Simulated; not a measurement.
# Ce2Ag2Ge2, PBE: a self-consistent calculation at fixed positions

Program: an electronic-structure code (development build), plane waves with its own PAW datasets. The cell matches entry 1509188 of the Crystallography Open Database, at 1.000 times its volume per atom.

## Input

Lengths are in Å, energies in eV and positions fractional. Keys for the starting density, mixing and convergence are left out.

```yaml
crystal:
  lattice:
    - [4.54426379, 0.0, 0.0]
    - [-2.2721319, 3.93544525, 0.0]
    - [0.0, 0.0, 7.71090825]
  atoms:
    - { symbol: Ce, position: [0.0, 0.0, 0.25], spin: 1.0 }
    - { symbol: Ce, position: [0.0, 0.0, 0.75], spin: 1.0 }
    - { symbol: Ag, position: [0.3333, 0.6667, 0.0052], spin: 0.0 }
    - { symbol: Ag, position: [0.6666, 0.3333, 0.5052], spin: 0.0 }
    - { symbol: Ge, position: [0.3333, 0.6667, 0.4547], spin: 0.0 }
    - { symbol: Ge, position: [0.6666, 0.3333, 0.9547], spin: 0.0 }
kpoints:
  mp_grid: { grid: [5, 5, 3], shift: [0.0, 0.0, 0.5] }
magnetization:
  spin_polarized: true
scf:
  occupations: { method: gaussian, width: 0.0304 }
hamiltonian:
  pseudopotentials: { kind: paw }
  xc: pbe
basis:
  ecutwfc: 420
```

## Result

- Free energy: -36925.3049 eV per cell, -6154.2175 eV per atom (its zero depends on the PAW datasets)
- Energy extrapolated to zero smearing: -36925.3040 eV per cell
- Valence electrons: 90
- k-points at the start of the run: 38 (the crystal's symmetry wasn't imposed)
- Spin: collinear
- Total spin moment of the cell: about 2.0 μB

Electrons near each atom are the smooth valence density's integral over a sphere (radii in Å: Ce 1.40, Ag 1.40, Ge 1.40). The spheres may overlap, only waves up to 11 Å⁻¹ are summed, and the values aren't ionic charges. The spin moments are the program's own, from other spheres that don't overlap.

| Atom | Electrons | Spin moment, μB |
|---|---|---|
| Ce 1 | 9.31 | 0.90 |
| Ce 2 | 9.31 | 0.90 |
| Ag 3 | 18.18 | 0.00 |
| Ag 4 | 18.18 | 0.00 |
| Ge 5 | 12.99 | -0.02 |
| Ge 6 | 12.99 | -0.02 |

Long-wave Fourier components of the smooth valence density, as its integral over the cell times exp(-iG·r), in electrons:

| h k l | d, Å | Re | Im |
|---|---|---|---|
| 1 -1 0 | 3.935 | -12.7 | -0.01 |
| 1 0 0 | 3.935 | -12.7 | -0.01 |
| 0 1 0 | 3.935 | -12.7 | 0.00 |
| 0 0 2 | 3.856 | 34.9 | 10.0 |
| 1 -1 1 | 3.505 | 5.96 | 6.61 |
| 1 -1 -1 | 3.505 | -5.97 | 6.61 |
| 1 0 1 | 3.505 | -5.96 | -6.61 |
| 1 0 -1 | 3.505 | 5.97 | -6.61 |
| 0 1 1 | 3.505 | 5.97 | 6.61 |
| 0 1 -1 | 3.505 | -5.97 | 6.61 |
| 1 -1 2 | 2.754 | -27.2 | -4.22 |
| 1 -1 -2 | 2.754 | -27.2 | 4.20 |
| 1 0 2 | 2.754 | -27.2 | -4.22 |
| 1 0 -2 | 2.754 | -27.2 | 4.20 |

This state isn't known to be the ground state. An open f shell has many self-consistent states, and a run often ends in a higher one.
